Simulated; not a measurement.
# F4Fe2, r2SCAN: a self-consistent calculation at fixed positions

Program: an electronic-structure code (development build), plane waves with its own PAW datasets. The cell is a known structure type with other elements put in, at an estimated volume. It was generated, and needn't be a real material.

## Input

Lengths are in Å, energies in eV and positions fractional. Keys for the starting density, mixing and convergence are left out.

```yaml
crystal:
  lattice:
    - [4.444711, 0.0, 0.0]
    - [0.0, 4.444711, 0.0]
    - [0.0, 0.0, 2.937162]
  atoms:
    - { symbol: F, position: [0.3018, 0.3018, 0.0] }
    - { symbol: F, position: [0.1982, 0.8018, 0.5] }
    - { symbol: F, position: [0.6982, 0.6982, 0.0] }
    - { symbol: F, position: [0.8018, 0.1982, 0.5] }
    - { symbol: Fe, position: [0.0, 0.0, 0.0], spin: 4.0 }
    - { symbol: Fe, position: [0.5, 0.5, 0.5], spin: 4.0 }
kpoints:
  mp_grid: { grid: [4, 4, 6], shift: [0.5, 0.5, 0.5] }
magnetization:
  spin_polarized: true
scf:
  occupations: { method: gaussian, width: 0.0337 }
hamiltonian:
  pseudopotentials: { kind: paw }
  xc: r2scan
basis:
  ecutwfc: 500
```

## Result

- Free energy: -12211.7493 eV per cell, -2035.2916 eV per atom (its zero depends on the PAW datasets)
- Energy extrapolated to zero smearing: -12211.7493 eV per cell
- Valence electrons: 60
- k-points at the start of the run: 48 (the crystal's symmetry wasn't imposed)
- Spin: collinear
- Total spin moment of the cell: about 0.0 μB

Electrons near each atom are the smooth valence density's integral over a sphere (radii in Å: F 0.96, Fe 1.40). The spheres may overlap, only waves up to 11 Å⁻¹ are summed, and the values aren't ionic charges. The spin moments are the program's own, from other spheres that don't overlap.

| Atom | Electrons | Spin moment, μB |
|---|---|---|
| F 1 | 6.87 | 0.02 |
| F 2 | 6.87 | -0.02 |
| F 3 | 6.87 | 0.02 |
| F 4 | 6.87 | -0.02 |
| Fe 5 | 16.51 | -3.27 |
| Fe 6 | 16.51 | 3.27 |

Long-wave Fourier components of the smooth valence density, as its integral over the cell times exp(-iG·r), in electrons:

| h k l | d, Å | Re | Im |
|---|---|---|---|
| 1 1 0 | 3.143 | 25.6 | 0.00 |
| 1 -1 0 | 3.143 | 25.6 | 0.00 |
| 0 1 1 | 2.450 | 13.9 | 0.00 |
| 0 1 -1 | 2.450 | 13.9 | 0.00 |
| 1 0 1 | 2.450 | 13.9 | 0.00 |
| 1 0 -1 | 2.450 | 13.9 | 0.00 |
| 0 2 0 | 2.222 | 4.56 | 0.00 |
| 2 0 0 | 2.222 | 4.55 | 0.00 |
| 1 1 1 | 2.146 | -15.4 | 0.00 |
| 1 1 -1 | 2.146 | -15.4 | 0.00 |
| 1 -1 1 | 2.146 | 15.4 | 0.00 |
| 1 -1 -1 | 2.146 | 15.4 | 0.00 |
| 1 2 0 | 1.988 | 9.41 | 0.00 |
| 1 -2 0 | 1.988 | -9.41 | 0.00 |

This state isn't known to be the ground state.
